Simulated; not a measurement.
# Sb4Y4, revPBE: a self-consistent calculation at fixed positions

Program: an electronic-structure code (development build), plane waves with its own PAW datasets. The cell is disordered. It was generated, and needn't be a real material.

## Input

Lengths are in Å, energies in eV and positions fractional. Keys for the starting density, mixing and convergence are left out.

```yaml
crystal:
  lattice:
    - [7.125065, 0.598615, -0.24951]
    - [1.105296, 6.52302, 0.056801]
    - [-1.064074, -0.330224, 5.830723]
  atoms:
    - { symbol: Sb, position: [0.528328, 0.331699, 0.893899] }
    - { symbol: Sb, position: [0.66569, 0.829923, 0.978922] }
    - { symbol: Sb, position: [0.474002, 0.676783, 0.279107] }
    - { symbol: Sb, position: [0.062704, 0.815354, 0.172608] }
    - { symbol: "Y", position: [0.734575, 0.011361, 0.499905] }
    - { symbol: "Y", position: [0.857651, 0.490313, 0.638708] }
    - { symbol: "Y", position: [0.258058, 0.012418, 0.654055] }
    - { symbol: "Y", position: [0.032827, 0.300008, 0.162811] }
kpoints:
  mp_grid: { grid: [3, 3, 3], shift: [0.5, 0.5, 0.0] }
magnetization:
  spin_polarized: false
scf:
  occupations: { method: fermi_dirac }
  lower_state_search: "off"
hamiltonian:
  pseudopotentials: { kind: paw }
  xc: revpbe
basis:
  ecutwfc: 420
```

## Result

- Free energy: -41377.6488 eV per cell, -5172.2061 eV per atom (its zero depends on the PAW datasets)
- Energy extrapolated to zero smearing: -41377.5092 eV per cell
- Valence electrons: 104
- k-points at the start of the run: 14
- Spin: not polarised

Electrons near each atom are the smooth valence density's integral over a sphere (radii in Å: Sb 1.40, Y 1.40). The spheres may overlap, only waves up to 11 Å⁻¹ are summed, and the values aren't ionic charges.

| Atom | Electrons |
|---|---|
| Sb 1 | 12.99 |
| Sb 2 | 13.20 |
| Sb 3 | 13.14 |
| Sb 4 | 13.17 |
| Y 5 | 8.80 |
| Y 6 | 8.86 |
| Y 7 | 8.80 |
| Y 8 | 8.79 |

Long-wave Fourier components of the smooth valence density, as its integral over the cell times exp(-iG·r), in electrons:

| h k l | d, Å | Re | Im |
|---|---|---|---|
| 1 0 0 | 6.782 | -7.25 | 11.9 |
| 0 1 0 | 6.407 | 5.45 | 13.3 |
| 0 0 1 | 5.793 | 11.6 | -7.81 |
| 1 1 0 | 5.335 | 1.55 | -6.20 |
| 1 0 -1 | 4.934 | 2.15 | 11.4 |
| 0 1 -1 | 4.348 | -22.9 | 2.19 |
| 1 1 -1 | 4.335 | 0.97 | 21.1 |
| 0 1 1 | 4.247 | 15.0 | 3.10 |
| 1 -1 0 | 4.186 | 6.38 | 0.32 |
| 1 0 1 | 4.016 | -13.2 | -6.36 |
| 1 1 1 | 3.612 | -3.55 | -2.01 |
| 1 -1 -1 | 3.588 | -8.74 | 0.83 |
| 2 0 0 | 3.391 | 13.2 | -12.8 |
| 2 1 0 | 3.345 | -13.5 | -13.9 |

This state isn't known to be the ground state.
